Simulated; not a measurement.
# Ce2Au2Si2, PBE +U: a self-consistent calculation at fixed positions

Program: an electronic-structure code (development build), plane waves with its own PAW datasets. The cell is a known structure type with other elements put in, at an estimated volume. It was generated, and needn't be a real material.

## Input

Lengths are in Å, energies in eV and positions fractional. Keys for the starting density, mixing and convergence are left out.

```yaml
crystal:
  lattice:
    - [4.485701, 0.0, 0.0]
    - [-2.24285, 3.884732, 0.0]
    - [0.0, 0.0, 7.245067]
  atoms:
    - { symbol: Ce, position: [0.0, 0.0, 0.5] }
    - { symbol: Au, position: [0.6667, 0.3333, 0.2158] }
    - { symbol: Au, position: [0.6666, 0.3333, 0.7842] }
    - { symbol: Ce, position: [0.0, 0.0, 0.0] }
    - { symbol: Si, position: [0.3333, 0.6667, 0.297] }
    - { symbol: Si, position: [0.3334, 0.6667, 0.703] }
kpoints:
  mp_grid: { grid: [5, 5, 3], shift: [0.0, 0.0, 0.5] }
magnetization:
  spin_polarized: false
scf:
  occupations: { method: gaussian, width: 0.2893 }
hamiltonian:
  pseudopotentials: { kind: paw }
  xc: pbe
  hubbard:
    projectors: all-electron-ortho-atomic
    sites: [{ species: Au, l: d, u_eff: 5.45 }]
basis:
  ecutwfc: 420
```

## Result

- Free energy: -40723.1888 eV per cell, -6787.1981 eV per atom (its zero depends on the PAW datasets)
- Energy extrapolated to zero smearing: -40722.9109 eV per cell
- Valence electrons: 70
- k-points at the start of the run: 24
- Spin: not polarised

Electrons near each atom are the smooth valence density's integral over a sphere (radii in Å: Ce 1.40, Au 1.40, Si 1.40). The spheres may overlap, only waves up to 11 Å⁻¹ are summed, and the values aren't ionic charges.

| Atom | Electrons |
|---|---|
| Ce 1 | 9.41 |
| Au 2 | 18.07 |
| Au 3 | 18.07 |
| Ce 4 | 9.35 |
| Si 5 | 3.32 |
| Si 6 | 3.32 |

Eigenvalues of the Hubbard occupation matrices (for one spin):

- Au 2 5d: 0.95 0.95 0.97 0.97 0.97
- Au 3 5d: 0.95 0.95 0.97 0.97 0.97

Long-wave Fourier components of the smooth valence density, as the integral over the cell of the density times exp(-iG·r), in electrons:

| h k l | d, Å | Re | Im |
|---|---|---|---|
| 0 0 1 | 7.245 | 5.53 | 0.00 |
| 0 1 0 | 3.885 | -3.00 | -21.3 |
| 1 0 0 | 3.885 | -3.01 | 21.2 |
| 1 -1 0 | 3.885 | -3.01 | -21.2 |
| 0 0 2 | 3.623 | -15.3 | 0.00 |
| 0 1 1 | 3.424 | -2.36 | -5.61 |
| 0 1 -1 | 3.424 | -2.36 | -5.61 |
| 1 0 1 | 3.424 | -2.36 | 5.61 |
| 1 0 -1 | 3.424 | -2.37 | 5.62 |
| 1 -1 1 | 3.424 | -2.36 | -5.61 |
| 1 -1 -1 | 3.424 | -2.37 | -5.62 |
| 0 1 2 | 2.649 | 17.1 | 15.4 |
| 0 1 -2 | 2.649 | 17.1 | 15.4 |
| 1 0 2 | 2.649 | 17.1 | -15.4 |

This state isn't known to be the ground state. Spin polarisation was switched off, and a magnetic state may lie much lower.
